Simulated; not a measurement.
# Hg2CuHf, a composed functional: a self-consistent calculation at fixed positions

Program: an electronic-structure code (development build), plane waves with its own PAW datasets. The cell is strained, with displaced atoms. It was generated, and needn't be a real material.

## Input

Lengths are in Å, energies in eV and positions fractional. Keys for the starting density, mixing and convergence are left out.

```yaml
crystal:
  lattice:
    - [0.12978, 3.532583, 3.495092]
    - [3.611987, -0.017407, 3.642279]
    - [3.593303, 3.661086, 0.001277]
  atoms:
    - { symbol: Hg, position: [0.998098, 0.007695, 0.999046] }
    - { symbol: Hg, position: [0.749692, 0.759226, 0.741072] }
    - { symbol: Cu, position: [0.504785, 0.499867, 0.495759], spin: 1.0 }
    - { symbol: Hf, position: [0.25118, 0.264818, 0.229561] }
kpoints:
  mp_grid: { grid: [3, 3, 3], shift: [0, 0, 0] }
magnetization:
  spin_polarized: true
scf:
  occupations: { method: fermi_dirac }
hamiltonian:
  pseudopotentials: { kind: paw }
  xc:
    exchange: hjs_pbesol
    correlation: pbesol
    exx: { coeff: 0.247, omega: 0.275 }
basis:
  ecutwfc: 420
```

## Result

The hybrid ran on the mesh above. Its free energy and density were then corrected to a 5×4×4 mesh, by adding the change that a PBEsol run showed between the two meshes.

- Free energy: -49642.8053 eV per cell, -12410.7013 eV per atom (its zero depends on the PAW datasets)
- Valence electrons: 85
- k-points at the start of the run: 14
- Spin: collinear, with every site's spin moment under 0.01 μB

Electrons near each atom are the smooth valence density's integral over a sphere (radii in Å: Hg 1.40, Cu 1.40, Hf 1.40). The spheres may overlap, only waves up to 11 Å⁻¹ are summed, and the values aren't ionic charges.

| Atom | Electrons |
|---|---|
| Hg 1 | 18.61 |
| Hg 2 | 18.52 |
| Cu 3 | 18.25 |
| Hf 4 | 23.56 |

Long-wave Fourier components of the smooth valence density, as its integral over the cell times exp(-iG·r), in electrons:

| h k l | d, Å | Re | Im |
|---|---|---|---|
| 0 1 0 | 4.191 | -1.98 | -5.71 |
| 1 1 1 | 4.166 | -1.55 | 4.55 |
| 0 0 1 | 4.160 | 0.80 | -5.19 |
| 1 0 0 | 3.966 | -1.29 | -4.21 |
| 1 0 1 | 3.602 | -3.24 | -2.95 |
| 1 1 0 | 3.563 | -3.24 | 1.74 |
| 0 1 1 | 3.534 | -3.32 | -0.82 |
| 0 1 -1 | 2.588 | 50.3 | -5.57 |
| 1 2 1 | 2.565 | 50.3 | -2.49 |
| 1 1 2 | 2.564 | 50.1 | 3.05 |
| 1 -1 0 | 2.483 | 48.8 | 2.12 |
| 2 1 1 | 2.482 | 48.9 | -0.29 |
| 1 0 -1 | 2.457 | 48.2 | -3.24 |
| 1 0 2 | 2.203 | -5.68 | 4.16 |

This state isn't known to be the ground state.
